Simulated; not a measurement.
# PrO3Co, a composed functional: a self-consistent calculation at fixed positions

Program: an electronic-structure code (development build), plane waves with its own PAW datasets. The cell matches entry 4124853 of the Crystallography Open Database, at 1.010 times its volume per atom.

## Input

Lengths are in Å, energies in eV and positions fractional. Keys for the starting density, mixing and convergence are left out.

```yaml
crystal:
  lattice:
    - [3.793184, 0.0, 0.0]
    - [0.0, 3.793184, 0.0]
    - [0.0, 0.0, 3.793184]
  atoms:
    - { symbol: Pr, position: [0.0, 0.0, 0.0] }
    - { symbol: O, position: [0.5, 0.5, 0.0] }
    - { symbol: O, position: [0.0, 0.5, 0.5] }
    - { symbol: O, position: [0.5, 0.0, 0.5] }
    - { symbol: Co, position: [0.5, 0.5, 0.5] }
kpoints:
  mp_grid: { grid: [5, 5, 5], shift: [0.5, 0.5, 0.5] }
magnetization:
  spin_polarized: false
scf:
  occupations: { method: fermi_dirac, width: 0.0164 }
  lower_state_search: "off"
hamiltonian:
  pseudopotentials: { kind: paw }
  xc:
    exchange: { pbe: { weight: 1.0, kappa: 1.158, mu: 0.2666 } }
    correlation: { pbe: { weight: 1.0, beta: 0.0539 } }
basis:
  ecutwfc: 420
```

## Result

- Free energy: -13870.6575 eV per cell, -2774.1315 eV per atom (its zero depends on the PAW datasets)
- Energy extrapolated to zero smearing: -13870.6417 eV per cell
- Valence electrons: 48
- k-points at the start of the run: 10
- Spin: not polarised

Electrons near each atom are the smooth valence density's integral over a sphere (radii in Å: Pr 1.40, O 0.95, Co 1.39). The spheres may overlap, only waves up to 11 Å⁻¹ are summed, and the values aren't ionic charges.

| Atom | Electrons |
|---|---|
| Pr 1 | 10.30 |
| O 2 | 5.72 |
| O 3 | 5.72 |
| O 4 | 5.72 |
| Co 5 | 18.05 |

Long-wave Fourier components of the smooth valence density, as the integral over the cell of the density times exp(-iG·r), in electrons:

| h k l | d, Å | Re | Im |
|---|---|---|---|
| 0 0 1 | 3.793 | -11.5 | 0.00 |
| 0 1 0 | 3.793 | -11.5 | 0.00 |
| 1 0 0 | 3.793 | -11.5 | 0.00 |
| 0 1 1 | 2.682 | 12.3 | 0.00 |
| 0 1 -1 | 2.682 | 12.3 | 0.00 |
| 1 0 1 | 2.682 | 12.3 | 0.00 |
| 1 0 -1 | 2.682 | 12.3 | 0.00 |
| 1 1 0 | 2.682 | 12.3 | 0.00 |
| 1 -1 0 | 2.682 | 12.3 | 0.00 |
| 1 1 1 | 2.190 | 3.03 | 0.00 |
| 1 1 -1 | 2.190 | 3.03 | 0.00 |
| 1 -1 1 | 2.190 | 3.03 | 0.00 |
| 1 -1 -1 | 2.190 | 3.03 | 0.00 |
| 0 0 2 | 1.897 | 19.5 | 0.00 |

This state isn't known to be the ground state. Spin polarisation was switched off, and a magnetic state may lie much lower.
